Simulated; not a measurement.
# Se4Na4K4, r2SCAN: a self-consistent calculation at fixed positions

Program: an electronic-structure code (development build), plane waves with its own PAW datasets. The cell is strained, with displaced atoms. It was generated, and needn't be a real material.

## Input

Lengths are in Å, energies in eV and positions fractional. Keys for the starting density, mixing and convergence are left out.

```yaml
crystal:
  lattice:
    - [7.897274, 9.6e-05, 0.000125]
    - [5.7e-05, 4.717005, -0.000108]
    - [0.000135, -0.000194, 8.472592]
  atoms:
    - { symbol: Se, position: [0.219415, 0.283444, 0.436019] }
    - { symbol: Se, position: [0.284722, 0.724702, 0.884581] }
    - { symbol: Se, position: [0.722947, 0.211532, 0.094649] }
    - { symbol: Se, position: [0.805651, 0.768387, 0.619139] }
    - { symbol: Na, position: [0.361023, 0.231011, 0.094398] }
    - { symbol: Na, position: [0.171105, 0.843029, 0.592781] }
    - { symbol: Na, position: [0.842236, 0.268938, 0.451367] }
    - { symbol: Na, position: [0.664268, 0.703628, 0.921175] }
    - { symbol: K, position: [0.500653, 0.234658, 0.716981] }
    - { symbol: K, position: [0.999907, 0.751786, 0.190024] }
    - { symbol: K, position: [0.973045, 0.215526, 0.824843] }
    - { symbol: K, position: [0.526317, 0.757657, 0.313263] }
kpoints:
  mp_grid: { grid: [3, 4, 2], shift: [0.0, 0.5, 0.5] }
magnetization:
  spin_polarized: false
scf:
  occupations: { method: methfessel_paxton, width: 0.0241 }
  lower_state_search: "off"
hamiltonian:
  pseudopotentials: { kind: paw }
  xc: r2scan
basis:
  ecutwfc: 500
```

## Result

- Free energy: -34051.5924 eV per cell, -2837.6327 eV per atom (its zero depends on the PAW datasets)
- Energy extrapolated to zero smearing: -34051.5924 eV per cell
- Valence electrons: 136
- k-points at the start of the run: 12
- Spin: not polarised

Electrons near each atom are the smooth valence density's integral over a sphere (radii in Å: Se 1.40, Na 1.40, K 1.40). The spheres may overlap, only waves up to 11 Å⁻¹ are summed, and the values aren't ionic charges.

| Atom | Electrons |
|---|---|
| Se 1 | 15.08 |
| Se 2 | 15.07 |
| Se 3 | 15.12 |
| Se 4 | 15.12 |
| Na 5 | 8.27 |
| Na 6 | 8.46 |
| Na 7 | 8.32 |
| Na 8 | 8.35 |
| K 9 | 7.88 |
| K 10 | 7.84 |
| K 11 | 7.88 |
| K 12 | 7.84 |

Long-wave Fourier components of the smooth valence density, as the integral over the cell of the density times exp(-iG·r), in electrons:

| h k l | d, Å | Re | Im |
|---|---|---|---|
| 0 0 1 | 8.473 | -0.02 | 7.65 |
| 1 0 0 | 7.897 | 1.15 | 2.53 |
| 1 0 1 | 5.777 | -13.9 | 7.32 |
| 1 0 -1 | 5.777 | -17.3 | 2.52 |
| 0 1 0 | 4.717 | 4.38 | -0.87 |
| 0 0 2 | 4.236 | 13.8 | -3.26 |
| 0 1 -1 | 4.121 | 18.4 | 0.33 |
| 0 1 1 | 4.121 | -20.1 | 3.20 |
| 1 1 0 | 4.050 | 2.62 | 4.28 |
| 1 -1 0 | 4.050 | 2.15 | 1.01 |
| 2 0 0 | 3.949 | -33.1 | 5.92 |
| 1 0 2 | 3.733 | 26.6 | -6.16 |
| 1 0 -2 | 3.733 | -19.7 | 1.98 |
| 1 1 -1 | 3.654 | 16.8 | -1.49 |

This state isn't known to be the ground state.
